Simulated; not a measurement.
# Se2, a composed functional: a self-consistent calculation at fixed positions

Program: an electronic-structure code (development build), plane waves with its own PAW datasets. The system is an isolated atom, molecule or cluster in a periodic box.

## Input

Lengths are in Å, energies in eV and positions fractional. Keys for the starting density, mixing and convergence are left out.

```yaml
crystal:
  lattice:
    - [14.606644, 0.0, 0.0]
    - [0.0, 10.955372, 0.0]
    - [0.0, 0.0, 9.925456]
  atoms:
    - { symbol: Se, position: [0.096464, 0.462133, 0.486132] }
    - { symbol: Se, position: [0.895944, 0.508179, 0.546927] }
kpoints:
  mp_grid: { grid: [1, 1, 1], shift: [0.0, 0.0, 0.0] }
magnetization:
  spin_polarized: false
scf:
  occupations: { method: gaussian, width: 0.0313 }
  lower_state_search: "off"
hamiltonian:
  pseudopotentials: { kind: paw }
  xc: { exchange: slater, correlation: pbe }
basis:
  ecutwfc: 420
```

## Result

- Free energy: -10683.5449 eV per cell, -5341.7725 eV per atom (its zero depends on the PAW datasets)
- Energy extrapolated to zero smearing: -10683.5273 eV per cell
- Valence electrons: 32
- k-points at the start of the run: 1
- Spin: not polarised

Electrons near each atom are the smooth valence density's integral over a sphere (radii in Å: Se 1.40). The spheres may overlap, only waves up to 11 Å⁻¹ are summed, and the values aren't ionic charges.

| Atom | Electrons |
|---|---|
| Se 1 | 14.44 |
| Se 2 | 14.44 |

Long-wave Fourier components of the smooth valence density, as its integral over the cell times exp(-iG·r), in electrons:

| h k l | d, Å | Re | Im |
|---|---|---|---|
| 1 0 0 | 14.607 | 25.4 | 0.61 |
| 0 1 0 | 10.955 | -30.4 | -2.84 |
| 0 0 1 | 9.925 | -29.9 | 3.11 |
| 1 1 0 | 8.764 | -26.6 | -3.13 |
| 1 -1 0 | 8.764 | -21.7 | 1.51 |
| 1 0 1 | 8.210 | -27.1 | 2.17 |
| 1 0 -1 | 8.210 | -20.4 | -2.62 |
| 0 1 1 | 7.356 | 27.9 | -0.29 |
| 0 1 -1 | 7.356 | 28.9 | 5.77 |
| 2 0 0 | 7.303 | 9.22 | 0.44 |
| 1 1 1 | 6.570 | 27.7 | 0.37 |
| 1 1 -1 | 6.570 | 22.1 | 4.96 |
| 1 -1 1 | 6.570 | 23.8 | -4.17 |
| 1 -1 -1 | 6.570 | 16.6 | 0.57 |

This state isn't known to be the ground state.
